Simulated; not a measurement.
# In2Nb2O8, PBE: a self-consistent calculation at fixed positions

Program: an electronic-structure code (development build), plane waves with its own PAW datasets. The cell is a slab in vacuum. It was generated, and needn't be a real material.

## Input

Lengths are in Å, energies in eV and positions fractional. Keys for the starting density, mixing and convergence are left out.

```yaml
crystal:
  lattice:
    - [4.75703, 0.0, 0.0]
    - [-0.140368, -5.545864, 0.0]
    - [0.0, 0.0, 13.358764]
  atoms:
    - { symbol: In, position: [0.507019, 0.270943, 0.169732] }
    - { symbol: In, position: [0.486687, 0.60494, 0.377474] }
    - { symbol: Nb, position: [0.005904, 0.78138, 0.172133] }
    - { symbol: Nb, position: [0.992286, 0.100677, 0.379284] }
    - { symbol: O, position: [0.261818, 0.362729, 0.028156] }
    - { symbol: O, position: [0.73274, 0.313362, 0.306324] }
    - { symbol: O, position: [0.742533, 0.601232, 0.109485] }
    - { symbol: O, position: [0.253209, 0.559697, 0.236375] }
    - { symbol: O, position: [0.217955, 0.052445, 0.249383] }
    - { symbol: O, position: [0.779383, 0.093736, 0.097143] }
    - { symbol: O, position: [0.782164, 0.836625, 0.294343] }
    - { symbol: O, position: [0.203006, 0.887622, 0.040859] }
kpoints:
  mp_grid: { grid: [4, 3, 1], shift: [0.5, 0.0, 0.0] }
magnetization:
  spin_polarized: false
scf:
  occupations: { method: fermi_dirac }
  lower_state_search: "off"
hamiltonian:
  pseudopotentials: { kind: paw }
  xc: pbe
basis:
  ecutwfc: 420
```

## Result

- Free energy: -24828.7939 eV per cell, -2069.0662 eV per atom (its zero depends on the PAW datasets)
- Energy extrapolated to zero smearing: -24828.5521 eV per cell
- Valence electrons: 100
- k-points at the start of the run: 6
- Spin: not polarised

Electrons near each atom are the smooth valence density's integral over a sphere (radii in Å: In 1.40, Nb 1.40, O 0.95). The spheres may overlap, only waves up to 11 Å⁻¹ are summed, and the values aren't ionic charges.

| Atom | Electrons |
|---|---|
| In 1 | 11.81 |
| In 2 | 11.44 |
| Nb 3 | 12.19 |
| Nb 4 | 11.27 |
| O 5 | 5.18 |
| O 6 | 5.65 |
| O 7 | 5.67 |
| O 8 | 5.72 |
| O 9 | 5.69 |
| O 10 | 5.50 |
| O 11 | 5.72 |
| O 12 | 5.31 |

Long-wave Fourier components of the smooth valence density, as its integral over the cell times exp(-iG·r), in electrons:

| h k l | d, Å | Re | Im |
|---|---|---|---|
| 0 0 1 | 13.359 | 12.1 | -71.9 |
| 0 0 2 | 6.679 | -18.4 | -6.18 |
| 0 1 0 | 5.546 | 1.81 | -0.34 |
| 0 1 1 | 5.122 | 1.44 | -2.20 |
| 0 1 -1 | 5.122 | 0.41 | 0.46 |
| 1 0 0 | 4.755 | 2.19 | -0.08 |
| 1 0 1 | 4.480 | 5.18 | -6.22 |
| 1 0 -1 | 4.480 | -1.68 | -3.57 |
| 0 0 3 | 4.453 | 5.51 | -11.9 |
| 0 1 2 | 4.267 | 0.14 | -1.80 |
| 0 1 -2 | 4.267 | -0.66 | -0.72 |
| 1 0 2 | 3.874 | -0.87 | -5.20 |
| 1 0 -2 | 3.874 | 0.59 | -3.15 |
| 1 -1 0 | 3.656 | 18.8 | -6.63 |

This state isn't known to be the ground state.
